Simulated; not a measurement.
# Yb2Cl2O4H4, r2SCAN: a self-consistent calculation at fixed positions

Program: an electronic-structure code (development build), plane waves with its own PAW datasets. The cell is a known structure type with other elements put in, at an estimated volume. It was generated, and needn't be a real material.

## Input

Lengths are in Å, energies in eV and positions fractional. Keys for the starting density, mixing and convergence are left out.

```yaml
crystal:
  lattice:
    - [6.215595, 0.0, 0.0]
    - [0.0, 3.62368, 0.0]
    - [-1.940645, 0.0, 6.327425]
  atoms:
    - { symbol: Yb, position: [0.28667, 0.25, 0.11399] }
    - { symbol: Yb, position: [0.71333, 0.75, 0.88601] }
    - { symbol: Cl, position: [0.233, 0.75, 0.4283] }
    - { symbol: Cl, position: [0.767, 0.25, 0.5717] }
    - { symbol: O, position: [0.1046, 0.75, 0.9101] }
    - { symbol: O, position: [0.8954, 0.25, 0.0899] }
    - { symbol: H, position: [0.1276, 0.75, 0.7698] }
    - { symbol: H, position: [0.8724, 0.25, 0.2302] }
    - { symbol: O, position: [0.5498, 0.75, 0.163] }
    - { symbol: O, position: [0.4502, 0.25, 0.837] }
    - { symbol: H, position: [0.6611, 0.75, 0.303] }
    - { symbol: H, position: [0.3389, 0.25, 0.697] }
kpoints:
  mp_grid: { grid: [3, 5, 3], shift: [0.5, 0.0, 0.0] }
magnetization:
  spin_polarized: false
scf:
  occupations: { method: fermi_dirac }
  lower_state_search: standard
hamiltonian:
  pseudopotentials: { kind: paw }
  xc: r2scan
basis:
  ecutwfc: 500
```

## Result

- Free energy: -32130.5019 eV per cell, -2677.5418 eV per atom (its zero depends on the PAW datasets)
- Energy extrapolated to zero smearing: -32130.2253 eV per cell
- Valence electrons: 90
- k-points at the start of the run: 15
- Spin: not polarised

Electrons near each atom are the smooth valence density's integral over a sphere (radii in Å: Yb 1.40, Cl 1.28, O 0.95, H 0.66). The spheres may overlap, only waves up to 11 Å⁻¹ are summed, and the values aren't ionic charges.

| Atom | Electrons |
|---|---|
| Yb 1 | 21.89 |
| Yb 2 | 21.89 |
| Cl 3 | 6.24 |
| Cl 4 | 6.24 |
| O 5 | 5.89 |
| O 6 | 5.89 |
| H 7 | 1.02 |
| H 8 | 1.02 |
| O 9 | 5.88 |
| O 10 | 5.88 |
| H 11 | 1.02 |
| H 12 | 1.02 |

Long-wave Fourier components of the smooth valence density, as its integral over the cell times exp(-iG·r), in electrons:

| h k l | d, Å | Re | Im |
|---|---|---|---|
| 0 0 1 | 6.327 | 36.7 | 0.00 |
| 1 0 0 | 5.942 | -9.92 | 0.00 |
| 1 0 -1 | 5.150 | 16.4 | 0.00 |
| 1 0 1 | 3.810 | -24.8 | 0.00 |
| 1 0 -2 | 3.210 | 25.6 | 0.00 |
| 0 0 2 | 3.164 | 7.25 | 0.00 |
| 0 1 1 | 3.144 | -15.7 | 0.00 |
| 0 1 -1 | 3.144 | 15.7 | 0.00 |
| 1 1 0 | 3.094 | -22.3 | 0.00 |
| 1 -1 0 | 3.094 | 22.3 | 0.00 |
| 2 0 -1 | 3.056 | -19.2 | 0.00 |
| 2 0 0 | 2.971 | -26.7 | 0.00 |
| 1 1 -1 | 2.964 | -19.2 | 0.00 |
| 1 -1 -1 | 2.964 | 19.2 | 0.00 |

This state isn't known to be the ground state.
